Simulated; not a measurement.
# Mn2O6Pb2, PBE: a self-consistent calculation at fixed positions

Program: an electronic-structure code (development build), plane waves with its own PAW datasets. The cell is a known structure type with other elements put in, at an estimated volume. It was generated, and needn't be a real material.

## Input

Lengths are in Å, energies in eV and positions fractional. Keys for the starting density, mixing and convergence are left out.

```yaml
crystal:
  lattice:
    - [3.86866417, 0.0, 0.0]
    - [0.0, 3.86866417, 0.0]
    - [0.0, 0.0, 7.73732834]
  atoms:
    - { symbol: Mn, position: [0.0, 0.0, 0.0], spin: 3.0 }
    - { symbol: Mn, position: [0.0, 0.0, 0.5], spin: -3.0 }
    - { symbol: O, position: [0.5, 0.0, 0.0] }
    - { symbol: O, position: [0.5, 0.0, 0.5] }
    - { symbol: O, position: [0.0, 0.5, 0.0] }
    - { symbol: O, position: [0.0, 0.5, 0.5] }
    - { symbol: O, position: [0.0, 0.0, 0.25] }
    - { symbol: O, position: [0.0, 0.0, 0.75] }
    - { symbol: Pb, position: [0.5, 0.5, 0.25] }
    - { symbol: Pb, position: [0.5, 0.5, 0.75] }
kpoints:
  mp_grid: { grid: [5, 5, 3], shift: [0.0, 0.0, 0.0] }
magnetization:
  spin_polarized: true
scf:
  occupations: { method: fermi_dirac, width: 0.0127 }
hamiltonian:
  pseudopotentials: { kind: paw }
  xc: pbe
basis:
  ecutwfc: 420
```

## Result

- Free energy: -35013.9039 eV per cell, -3501.3904 eV per atom (its zero depends on the PAW datasets)
- Energy extrapolated to zero smearing: -35013.9033 eV per cell
- Valence electrons: 94
- k-points at the start of the run: 12
- Spin: collinear
- Total spin moment of the cell: about 0.0 μB

Electrons near each atom are the smooth valence density's integral over a sphere (radii in Å: Mn 1.40, O 0.95, Pb 1.40). The spheres may overlap, only waves up to 11 Å⁻¹ are summed, and the values aren't ionic charges. The spin moments are the program's own, from other spheres that don't overlap.

| Atom | Electrons | Spin moment, μB |
|---|---|---|
| Mn 1 | 15.47 | 2.39 |
| Mn 2 | 15.47 | -2.39 |
| O 3 | 5.66 | 0.06 |
| O 4 | 5.66 | -0.06 |
| O 5 | 5.66 | 0.06 |
| O 6 | 5.66 | -0.06 |
| O 7 | 5.65 | 0.00 |
| O 8 | 5.65 | 0.00 |
| Pb 9 | 11.79 | 0.00 |
| Pb 10 | 11.79 | 0.00 |

Long-wave Fourier components of the smooth valence density, as the integral over the cell of the density times exp(-iG·r), in electrons:

| h k l | d, Å | Re | Im |
|---|---|---|---|
| 0 0 2 | 3.869 | 14.8 | 0.00 |
| 0 1 0 | 3.869 | 14.8 | 0.00 |
| 1 0 0 | 3.869 | 14.8 | 0.00 |
| 0 1 2 | 2.736 | 24.3 | 0.00 |
| 0 1 -2 | 2.736 | 24.3 | 0.00 |
| 1 0 2 | 2.736 | 24.3 | 0.00 |
| 1 0 -2 | 2.736 | 24.3 | 0.00 |
| 1 1 0 | 2.736 | 24.3 | 0.00 |
| 1 -1 0 | 2.736 | 24.3 | 0.00 |
| 1 1 2 | 2.234 | -14.6 | 0.00 |
| 1 1 -2 | 2.234 | -14.6 | 0.00 |
| 1 -1 2 | 2.234 | -14.6 | 0.00 |
| 1 -1 -2 | 2.234 | -14.6 | 0.00 |
| 0 0 4 | 1.934 | 39.6 | 0.00 |

This state isn't known to be the ground state.
